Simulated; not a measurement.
# As4RhCoO2, r2SCAN: a self-consistent calculation at fixed positions

Program: an electronic-structure code (development build), plane waves with its own PAW datasets. The cell is a crystal's, with a point defect. It was generated, and needn't be a real material.

## Input

Lengths are in Å, energies in eV and positions fractional. Keys for the starting density, mixing and convergence are left out.

```yaml
crystal:
  lattice:
    - [3.897915, 0.012582, 0.00716]
    - [0.012582, 3.954594, 0.037042]
    - [0.015509, 0.080237, 8.275757]
  atoms:
    - { symbol: As, position: [0.251409, 0.200314, 0.138041] }
    - { symbol: As, position: [0.758511, 0.722522, 0.842148] }
    - { symbol: Rh, position: [0.72614, 0.226137, 0.481373] }
    - { symbol: Co, position: [0.221608, 0.755864, 0.493747] }
    - { symbol: As, position: [0.257607, 0.229807, 0.654922] }
    - { symbol: As, position: [0.722746, 0.738536, 0.34439] }
    - { symbol: O, position: [0.739527, 0.191283, 0.009474] }
    - { symbol: O, position: [0.247207, 0.754685, 0.028854] }
kpoints:
  mp_grid: { grid: [5, 5, 2], shift: [0.0, 0.0, 0.0] }
magnetization:
  spin_polarized: false
scf:
  occupations: { method: fermi_dirac }
  lower_state_search: "off"
hamiltonian:
  pseudopotentials: { kind: paw }
  xc: r2scan
total_charge: 1
basis:
  ecutwfc: 500
```

## Result

- Free energy: -32148.9460 eV per cell, -4018.6182 eV per atom (its zero depends on the PAW datasets)
- Energy extrapolated to zero smearing: -32148.8924 eV per cell
- Valence electrons: 105
- k-points at the start of the run: 26
- Spin: not polarised

Electrons near each atom are the smooth valence density's integral over a sphere (radii in Å: As 1.40, Rh 1.40, Co 1.39, O 0.95). The spheres may overlap, only waves up to 11 Å⁻¹ are summed, and the values aren't ionic charges.

| Atom | Electrons |
|---|---|
| As 1 | 13.57 |
| As 2 | 13.21 |
| Rh 3 | 16.59 |
| Co 4 | 16.87 |
| As 5 | 14.21 |
| As 6 | 14.49 |
| O 7 | 5.45 |
| O 8 | 5.49 |

Long-wave Fourier components of the smooth valence density, as its integral over the cell times exp(-iG·r), in electrons:

| h k l | d, Å | Re | Im |
|---|---|---|---|
| 0 0 1 | 8.275 | -19.6 | -2.88 |
| 0 0 2 | 4.137 | 21.6 | 0.89 |
| 0 1 0 | 3.954 | 6.58 | 2.24 |
| 1 0 0 | 3.898 | -1.68 | -1.43 |
| 0 1 1 | 3.594 | 1.48 | -4.88 |
| 0 1 -1 | 3.542 | -0.79 | 0.36 |
| 1 0 1 | 3.531 | 1.87 | 2.41 |
| 1 0 -1 | 3.521 | -0.35 | -1.17 |
| 0 1 2 | 2.886 | -29.6 | -5.95 |
| 1 0 2 | 2.842 | -37.2 | -4.95 |
| 1 0 -2 | 2.832 | 39.1 | -3.43 |
| 0 1 -2 | 2.832 | 36.4 | 6.07 |
| 1 1 0 | 2.785 | -7.41 | -0.56 |
| 1 -1 0 | 2.767 | 6.80 | -7.28 |

This state isn't known to be the ground state.
